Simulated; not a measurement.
# Au2K4, r2SCAN: a self-consistent calculation at fixed positions

Program: an electronic-structure code (development build), plane waves with its own PAW datasets. The cell is disordered. It was generated, and needn't be a real material.

## Input

Lengths are in Å, energies in eV and positions fractional. Keys for the starting density, mixing and convergence are left out.

```yaml
crystal:
  lattice:
    - [5.387583, 0.39458, -2.40375]
    - [0.275868, 6.401042, 0.416848]
    - [0.986445, 0.223669, 5.655937]
  atoms:
    - { symbol: Au, position: [0.732274, 0.929446, 0.578967] }
    - { symbol: Au, position: [0.564711, 0.532686, 0.763414] }
    - { symbol: K, position: [0.054622, 0.473773, 0.707525] }
    - { symbol: K, position: [0.297237, 0.949401, 0.824727] }
    - { symbol: K, position: [0.885698, 0.776143, 0.135023] }
    - { symbol: K, position: [0.488951, 0.355037, 0.265288] }
kpoints:
  mp_grid: { grid: [3, 3, 3], shift: [0.5, 0.5, 0.0] }
magnetization:
  spin_polarized: false
scf:
  occupations: { method: methfessel_paxton, width: 0.1549 }
  lower_state_search: "off"
hamiltonian:
  pseudopotentials: { kind: paw }
  xc: r2scan
basis:
  ecutwfc: 500
```

## Result

- Free energy: -32496.8646 eV per cell, -5416.1441 eV per atom (its zero depends on the PAW datasets)
- Energy extrapolated to zero smearing: -32496.8636 eV per cell
- Valence electrons: 74
- k-points at the start of the run: 14
- Spin: not polarised

Electrons near each atom are the smooth valence density's integral over a sphere (radii in Å: Au 1.40, K 1.40). The spheres may overlap, only waves up to 11 Å⁻¹ are summed, and the values aren't ionic charges.

| Atom | Electrons |
|---|---|
| Au 1 | 17.83 |
| Au 2 | 17.88 |
| K 3 | 7.90 |
| K 4 | 7.87 |
| K 5 | 7.89 |
| K 6 | 7.88 |

Long-wave Fourier components of the smooth valence density, as its integral over the cell times exp(-iG·r), in electrons:

| h k l | d, Å | Re | Im |
|---|---|---|---|
| 0 1 0 | 6.343 | -4.95 | 13.4 |
| 1 0 0 | 5.704 | -14.2 | 18.1 |
| 0 0 1 | 5.526 | -7.71 | 25.1 |
| 1 0 -1 | 4.589 | 4.48 | -4.47 |
| 1 1 0 | 4.493 | -1.45 | 9.89 |
| 0 1 1 | 4.473 | -15.2 | -5.36 |
| 1 -1 0 | 4.027 | 18.9 | 0.26 |
| 0 1 -1 | 3.916 | -0.59 | 5.84 |
| 1 -1 -1 | 3.759 | 8.82 | -17.2 |
| 1 1 -1 | 3.679 | -8.50 | -12.5 |
| 1 0 1 | 3.547 | -1.02 | -17.4 |
| 1 1 1 | 3.321 | 20.1 | -9.01 |
| 0 2 0 | 3.171 | 22.0 | 16.3 |
| 0 2 1 | 2.925 | -5.74 | 20.0 |

This state isn't known to be the ground state.
